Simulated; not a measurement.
# SnCoSe4Au2, LDA +U: a self-consistent calculation at fixed positions

Program: an electronic-structure code (development build), plane waves with its own PAW datasets. The cell is a known structure type with other elements put in, then strained and with its atoms displaced. It was generated, and needn't be a real material.

## Input

Lengths are in Å, energies in eV and positions fractional. Keys for the starting density, mixing and convergence are left out.

```yaml
crystal:
  lattice:
    - [0.043419, 5.825195, -0.124903]
    - [5.670514, 0.043419, 0.013509]
    - [2.84346, 3.059185, -5.760095]
  atoms:
    - { symbol: Sn, position: [0.501033, 0.502456, 0.001942] }
    - { symbol: Co, position: [0.00695, 0.002927, 0.003637], spin: 3.0 }
    - { symbol: Se, position: [0.379066, 0.383579, 0.737975] }
    - { symbol: Se, position: [0.616474, 0.117911, 0.261593] }
    - { symbol: Se, position: [0.900052, 0.88584, 0.725675] }
    - { symbol: Se, position: [0.102563, 0.627749, 0.267729] }
    - { symbol: Au, position: [0.746957, 0.243617, 0.505507] }
    - { symbol: Au, position: [0.249985, 0.744667, 0.513019] }
kpoints:
  mp_grid: { grid: [4, 4, 3], shift: [0.5, 0.0, 0.0] }
magnetization:
  spin_polarized: true
scf:
  occupations: { method: cold, width: 0.1784 }
  lower_state_search: full
hamiltonian:
  pseudopotentials: { kind: paw }
  xc: lda
  hubbard:
    projectors: all-electron-ortho-atomic
    sites: [{ species: Co, l: d, u_eff: 3.53 }]
    double_counting: amf
basis:
  ecutwfc: 420
```

## Result

- Free energy: -58205.2150 eV per cell, -7275.6519 eV per atom (its zero depends on the PAW datasets)
- Energy extrapolated to zero smearing: -58205.2182 eV per cell
- Valence electrons: 133
- k-points at the start of the run: 24
- Spin: collinear
- Total spin moment of the cell: about 0.0 μB

Electrons near each atom are the smooth valence density's integral over a sphere (radii in Å: Sn 1.40, Co 1.39, Se 1.40, Au 1.40). The spheres may overlap, only waves up to 11 Å⁻¹ are summed, and the values aren't ionic charges. The spin moments are the program's own, from other spheres that don't overlap.

| Atom | Electrons | Spin moment, μB |
|---|---|---|
| Sn 1 | 12.35 | 0.00 |
| Co 2 | 16.29 | -0.02 |
| Se 3 | 15.28 | 0.00 |
| Se 4 | 15.22 | -0.01 |
| Se 5 | 15.33 | 0.01 |
| Se 6 | 15.19 | -0.01 |
| Au 7 | 18.09 | 0.00 |
| Au 8 | 18.19 | 0.00 |

Eigenvalues of the Hubbard occupation matrices (spin up; spin down):

- Co 2 3d: 0.09 0.86 0.96 0.97 0.98; 0.08 0.89 0.96 0.96 0.98

Long-wave Fourier components of the smooth valence density, as its integral over the cell times exp(-iG·r), in electrons:

| h k l | d, Å | Re | Im |
|---|---|---|---|
| 0 0 1 | 5.700 | -11.5 | 1.32 |
| 1 0 1 | 5.277 | 5.94 | -0.78 |
| 1 0 0 | 5.095 | 5.55 | -1.02 |
| 0 1 0 | 5.087 | 4.77 | 0.38 |
| 0 1 1 | 5.066 | 3.41 | -1.95 |
| 1 1 1 | 4.093 | -4.68 | 0.27 |
| 1 -1 0 | 4.031 | -4.53 | -2.37 |
| 1 1 2 | 3.368 | 47.6 | -50.0 |
| 1 -1 1 | 3.345 | 45.7 | 43.3 |
| 1 1 0 | 3.283 | 47.8 | 45.6 |
| 1 0 2 | 3.247 | 3.12 | -0.99 |
| 1 -1 -1 | 3.240 | 47.2 | -43.8 |
| 0 1 -1 | 3.164 | 3.91 | -0.26 |
| 0 1 2 | 3.149 | 5.69 | -2.42 |

This state isn't known to be the ground state.
